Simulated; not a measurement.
# Cs2Li4Ag6, PBE: a self-consistent calculation at fixed positions

Program: an electronic-structure code (development build), plane waves with its own PAW datasets. The cell is a known structure type with other elements put in, then strained and with its atoms displaced. It was generated, and needn't be a real material.

## Input

Lengths are in Å, energies in eV and positions fractional. Keys for the starting density, mixing and convergence are left out.

```yaml
crystal:
  lattice:
    - [0.036448, 4.273267, 0.00046]
    - [7.693582, -2.068477, 0.033059]
    - [3.311751, 0.02869, -7.919188]
  atoms:
    - { symbol: Cs, position: [0.132733, 0.268694, 0.961489] }
    - { symbol: Cs, position: [0.869442, 0.734136, 0.046526] }
    - { symbol: Li, position: [0.207679, 0.390913, 0.315411] }
    - { symbol: Li, position: [0.803683, 0.608923, 0.690931] }
    - { symbol: Ag, position: [0.586859, 0.19556, 0.353981] }
    - { symbol: Ag, position: [0.404623, 0.809844, 0.643385] }
    - { symbol: Ag, position: [0.691052, 0.376746, 0.57793] }
    - { symbol: Ag, position: [0.307562, 0.623277, 0.425867] }
    - { symbol: Ag, position: [0.04773, 0.106086, 0.606875] }
    - { symbol: Ag, position: [0.940989, 0.88775, 0.394014] }
    - { symbol: Li, position: [0.51903, 0.047543, 0.764962] }
    - { symbol: Li, position: [0.478779, 0.957301, 0.235666] }
kpoints:
  mp_grid: { grid: [5, 3, 3], shift: [0.0, 0.5, 0.5] }
magnetization:
  spin_polarized: false
scf:
  occupations: { method: fermi_dirac }
  lower_state_search: "off"
hamiltonian:
  pseudopotentials: { kind: paw }
  xc: pbe
basis:
  ecutwfc: 420
```

## Result

- Free energy: -57701.6954 eV per cell, -4808.4746 eV per atom (its zero depends on the PAW datasets)
- Energy extrapolated to zero smearing: -57701.6139 eV per cell
- Valence electrons: 144
- k-points at the start of the run: 23
- Spin: not polarised

Electrons near each atom are the smooth valence density's integral over a sphere (radii in Å: Cs 1.40, Li 1.40, Ag 1.40). The spheres may overlap, only waves up to 11 Å⁻¹ are summed, and the values aren't ionic charges.

| Atom | Electrons |
|---|---|
| Cs 1 | 6.71 |
| Cs 2 | 6.71 |
| Li 3 | 2.96 |
| Li 4 | 2.92 |
| Ag 5 | 18.11 |
| Ag 6 | 18.11 |
| Ag 7 | 18.12 |
| Ag 8 | 18.13 |
| Ag 9 | 18.10 |
| Ag 10 | 18.10 |
| Li 11 | 3.05 |
| Li 12 | 3.05 |

Long-wave Fourier components of the smooth valence density, as its integral over the cell times exp(-iG·r), in electrons:

| h k l | d, Å | Re | Im |
|---|---|---|---|
| 0 0 1 | 7.933 | -68.8 | -0.05 |
| 0 1 0 | 7.127 | 13.8 | 0.25 |
| 0 1 1 | 6.731 | -4.77 | -0.31 |
| 0 1 -1 | 4.514 | -5.81 | -0.96 |
| 0 1 2 | 4.217 | -14.0 | 0.19 |
| 1 0 0 | 4.111 | -4.19 | 0.16 |
| 1 -1 0 | 4.075 | -4.19 | -0.80 |
| 0 0 2 | 3.967 | 16.9 | -0.82 |
| 0 2 1 | 3.845 | -5.34 | 0.92 |
| 1 0 1 | 3.826 | 11.1 | 0.48 |
| 1 -1 -1 | 3.797 | 13.0 | 0.92 |
| 0 2 0 | 3.563 | -18.9 | 0.98 |
| 1 0 -1 | 3.496 | 3.68 | -0.60 |
| 1 -1 1 | 3.474 | 2.11 | -0.71 |

This state isn't known to be the ground state.
